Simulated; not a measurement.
# Au2Lu2, a composed functional: a self-consistent calculation at fixed positions

Program: an electronic-structure code (development build), plane waves with its own PAW datasets. The cell is strained, with displaced atoms. It was generated, and needn't be a real material.

## Input

Lengths are in Å, energies in eV and positions fractional. Keys for the starting density, mixing and convergence are left out.

```yaml
crystal:
  lattice:
    - [3.423632, -0.034407, -3.355333]
    - [-0.028333, 3.382274, 0.006073]
    - [3.451669, -0.02226, 3.38337]
  atoms:
    - { symbol: Au, position: [0.980136, 0.980113, 0.993935] }
    - { symbol: Au, position: [0.527133, 0.068659, 0.518199] }
    - { symbol: Lu, position: [0.982106, 0.462761, 0.486385] }
    - { symbol: Lu, position: [0.472919, 0.443136, 0.963963] }
kpoints:
  mp_grid: { grid: [2, 4, 2], shift: [0, 0, 0] }
magnetization:
  spin_polarized: false
scf:
  occupations: { method: fermi_dirac }
hamiltonian:
  pseudopotentials: { kind: paw }
  xc: { exchange: pbe, correlation: pbe, exx: { coeff: 0.144 } }
basis:
  ecutwfc: 420
```

## Result

The hybrid ran on the mesh above. Its free energy and density were then corrected to a 4×5×4 mesh, by adding the change that a PBE run showed between the two meshes.

- Free energy: -55762.8287 eV per cell, -13940.7072 eV per atom (its zero depends on the PAW datasets)
- Valence electrons: 88
- k-points at the start of the run: 12
- Spin: not polarised

Electrons near each atom are the smooth valence density's integral over a sphere (radii in Å: Au 1.40, Lu 1.40). The spheres may overlap, only waves up to 11 Å⁻¹ are summed, and the values aren't ionic charges.

| Atom | Electrons |
|---|---|
| Au 1 | 18.06 |
| Au 2 | 18.18 |
| Lu 3 | 23.06 |
| Lu 4 | 23.09 |

Long-wave Fourier components of the smooth valence density, as its integral over the cell times exp(-iG·r), in electrons:

| h k l | d, Å | Re | Im |
|---|---|---|---|
| 0 0 1 | 4.832 | -0.36 | 5.33 |
| 1 0 0 | 4.792 | 0.28 | 3.39 |
| 1 0 1 | 3.437 | -9.70 | -12.4 |
| 0 1 0 | 3.382 | -10.5 | -14.5 |
| 1 0 -1 | 3.369 | -10.8 | 0.94 |
| 0 1 -1 | 2.783 | 0.49 | 4.66 |
| 1 -1 0 | 2.782 | 0.24 | -3.95 |
| 0 1 1 | 2.759 | 3.34 | 3.55 |
| 1 1 0 | 2.745 | 0.36 | 11.4 |
| 1 -1 1 | 2.431 | 48.3 | 1.76 |
| 0 0 2 | 2.416 | 46.2 | 7.60 |
| 2 0 0 | 2.396 | 45.8 | 7.39 |
| 1 -1 -1 | 2.391 | 45.5 | -5.92 |
| 1 1 1 | 2.391 | 39.7 | 12.8 |

This state isn't known to be the ground state.
